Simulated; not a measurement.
# Pt4Br4Ca4, PBEsol: a self-consistent calculation at fixed positions

Program: an electronic-structure code (development build), plane waves with its own PAW datasets. The cell is a known structure type with other elements put in, at an estimated volume. It was generated, and needn't be a real material.

## Input

Lengths are in Å, energies in eV and positions fractional. Keys for the starting density, mixing and convergence are left out.

```yaml
crystal:
  lattice:
    - [7.708615, 0.0, 0.0]
    - [0.0, 4.740868, 0.0]
    - [0.0, 0.0, 7.997863]
  atoms:
    - { symbol: Pt, position: [0.1973, 0.25, 0.0908] }
    - { symbol: Pt, position: [0.3027, 0.75, 0.5908] }
    - { symbol: Pt, position: [0.6973, 0.25, 0.4092] }
    - { symbol: Pt, position: [0.8027, 0.75, 0.9092] }
    - { symbol: Br, position: [0.3205, 0.25, 0.4156] }
    - { symbol: Br, position: [0.1795, 0.75, 0.9156] }
    - { symbol: Br, position: [0.8205, 0.25, 0.0844] }
    - { symbol: Br, position: [0.6795, 0.75, 0.5844] }
    - { symbol: Ca, position: [0.9934, 0.25, 0.6914] }
    - { symbol: Ca, position: [0.5066, 0.75, 0.1914] }
    - { symbol: Ca, position: [0.4934, 0.25, 0.8086] }
    - { symbol: Ca, position: [0.0066, 0.75, 0.3086] }
kpoints:
  mp_grid: { grid: [3, 4, 3], shift: [0.0, 0.0, 0.5] }
magnetization:
  spin_polarized: false
scf:
  occupations: { method: fermi_dirac }
  lower_state_search: "off"
hamiltonian:
  pseudopotentials: { kind: paw }
  xc: pbesol
basis:
  ecutwfc: 420
```

## Result

- Free energy: -67661.3557 eV per cell, -5638.4463 eV per atom (its zero depends on the PAW datasets)
- Energy extrapolated to zero smearing: -67661.2649 eV per cell
- Valence electrons: 140
- k-points at the start of the run: 12
- Spin: not polarised

Electrons near each atom are the smooth valence density's integral over a sphere (radii in Å: Pt 1.40, Br 1.40, Ca 1.40). The spheres may overlap, only waves up to 11 Å⁻¹ are summed, and the values aren't ionic charges.

| Atom | Electrons |
|---|---|
| Pt 1 | 16.85 |
| Pt 2 | 16.85 |
| Pt 3 | 16.85 |
| Pt 4 | 16.85 |
| Br 5 | 6.06 |
| Br 6 | 6.06 |
| Br 7 | 6.06 |
| Br 8 | 6.06 |
| Ca 9 | 8.33 |
| Ca 10 | 8.33 |
| Ca 11 | 8.33 |
| Ca 12 | 8.33 |

Long-wave Fourier components of the smooth valence density, as its integral over the cell times exp(-iG·r), in electrons:

| h k l | d, Å | Re | Im |
|---|---|---|---|
| 1 0 1 | 5.550 | 13.3 | 0.00 |
| 1 0 -1 | 5.550 | 13.3 | 0.00 |
| 0 1 1 | 4.078 | -12.4 | 0.00 |
| 0 1 -1 | 4.078 | 12.4 | 0.00 |
| 0 0 2 | 3.999 | 10.4 | 0.00 |
| 2 0 0 | 3.854 | -25.5 | 0.00 |
| 1 1 1 | 3.605 | -29.2 | 0.00 |
| 1 1 -1 | 3.605 | -29.2 | 0.00 |
| 1 -1 1 | 3.605 | 29.2 | 0.00 |
| 1 -1 -1 | 3.605 | 29.2 | 0.00 |
| 1 0 2 | 3.550 | -30.9 | 0.00 |
| 1 0 -2 | 3.550 | 30.9 | 0.00 |
| 2 0 1 | 3.472 | -12.7 | 0.00 |
| 2 0 -1 | 3.472 | 12.7 | 0.00 |

This state isn't known to be the ground state.
